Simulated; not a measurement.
# Cr2F6Rb2, r2SCAN +U: a self-consistent calculation at fixed positions

Program: an electronic-structure code (development build), plane waves with its own PAW datasets. The cell is a known structure type with other elements put in, at an estimated volume. It was generated, and needn't be a real material.

## Input

Lengths are in Å, energies in eV and positions fractional. Keys for the starting density, mixing and convergence are left out.

```yaml
crystal:
  lattice:
    - [4.25046729, 0.0, 0.0]
    - [0.0, 4.25046729, 0.0]
    - [0.0, 0.0, 8.50093458]
  atoms:
    - { symbol: Cr, position: [0.0, 0.0, 0.0], spin: 4.0 }
    - { symbol: Cr, position: [0.0, 0.0, 0.5], spin: 4.0 }
    - { symbol: F, position: [0.5, 0.0, 0.0] }
    - { symbol: F, position: [0.5, 0.0, 0.5] }
    - { symbol: F, position: [0.0, 0.5, 0.0] }
    - { symbol: F, position: [0.0, 0.5, 0.5] }
    - { symbol: F, position: [0.0, 0.0, 0.25] }
    - { symbol: F, position: [0.0, 0.0, 0.75] }
    - { symbol: Rb, position: [0.5, 0.5, 0.25] }
    - { symbol: Rb, position: [0.5, 0.5, 0.75] }
kpoints:
  mp_grid: { grid: [4, 4, 2], shift: [0.5, 0.5, 0.5] }
magnetization:
  spin_polarized: true
scf:
  occupations: { method: fermi_dirac }
hamiltonian:
  pseudopotentials: { kind: paw }
  xc: r2scan
  hubbard:
    projectors: all-electron-ortho-atomic
    sites: [{ species: Cr, l: d, u_eff: 4.41 }]
basis:
  ecutwfc: 500
```

## Result

- Free energy: -18188.7081 eV per cell, -1818.8708 eV per atom (its zero depends on the PAW datasets)
- Energy extrapolated to zero smearing: -18188.7080 eV per cell
- Valence electrons: 88
- k-points at the start of the run: 16 (the crystal's symmetry wasn't imposed)
- Spin: collinear
- Total spin moment of the cell: about 8.0 μB

Electrons near each atom are the smooth valence density's integral over a sphere (radii in Å: Cr 1.40, F 0.96, Rb 1.40). The spheres may overlap, only waves up to 11 Å⁻¹ are summed, and the values aren't ionic charges. The spin moments are the program's own, from other spheres that don't overlap.

| Atom | Electrons | Spin moment, μB |
|---|---|---|
| Cr 1 | 13.04 | 3.31 |
| Cr 2 | 13.02 | 3.30 |
| F 3 | 6.76 | 0.04 |
| F 4 | 6.75 | 0.00 |
| F 5 | 6.76 | 0.04 |
| F 6 | 6.76 | 0.03 |
| F 7 | 6.75 | 0.02 |
| F 8 | 6.75 | 0.02 |
| Rb 9 | 7.46 | 0.00 |
| Rb 10 | 7.46 | 0.00 |

Long-wave Fourier components of the smooth valence density, as the integral over the cell of the density times exp(-iG·r), in electrons:

| h k l | d, Å | Re | Im |
|---|---|---|---|
| 0 0 1 | 8.501 | 0.07 | 0.00 |
| 0 0 2 | 4.250 | 22.9 | 0.00 |
| 0 1 0 | 4.250 | 22.9 | 0.00 |
| 1 0 0 | 4.250 | 23.0 | 0.00 |
| 0 1 1 | 3.802 | 0.05 | 0.00 |
| 0 1 -1 | 3.802 | 0.05 | 0.00 |
| 1 0 1 | 3.802 | -0.04 | 0.00 |
| 1 0 -1 | 3.802 | -0.04 | 0.00 |
| 0 1 2 | 3.006 | 15.9 | 0.00 |
| 0 1 -2 | 3.006 | 15.9 | 0.00 |
| 1 0 2 | 3.006 | 16.0 | 0.00 |
| 1 0 -2 | 3.006 | 16.0 | 0.00 |
| 1 1 0 | 3.006 | 15.9 | 0.00 |
| 1 -1 0 | 3.006 | 15.9 | 0.00 |

This state isn't known to be the ground state.
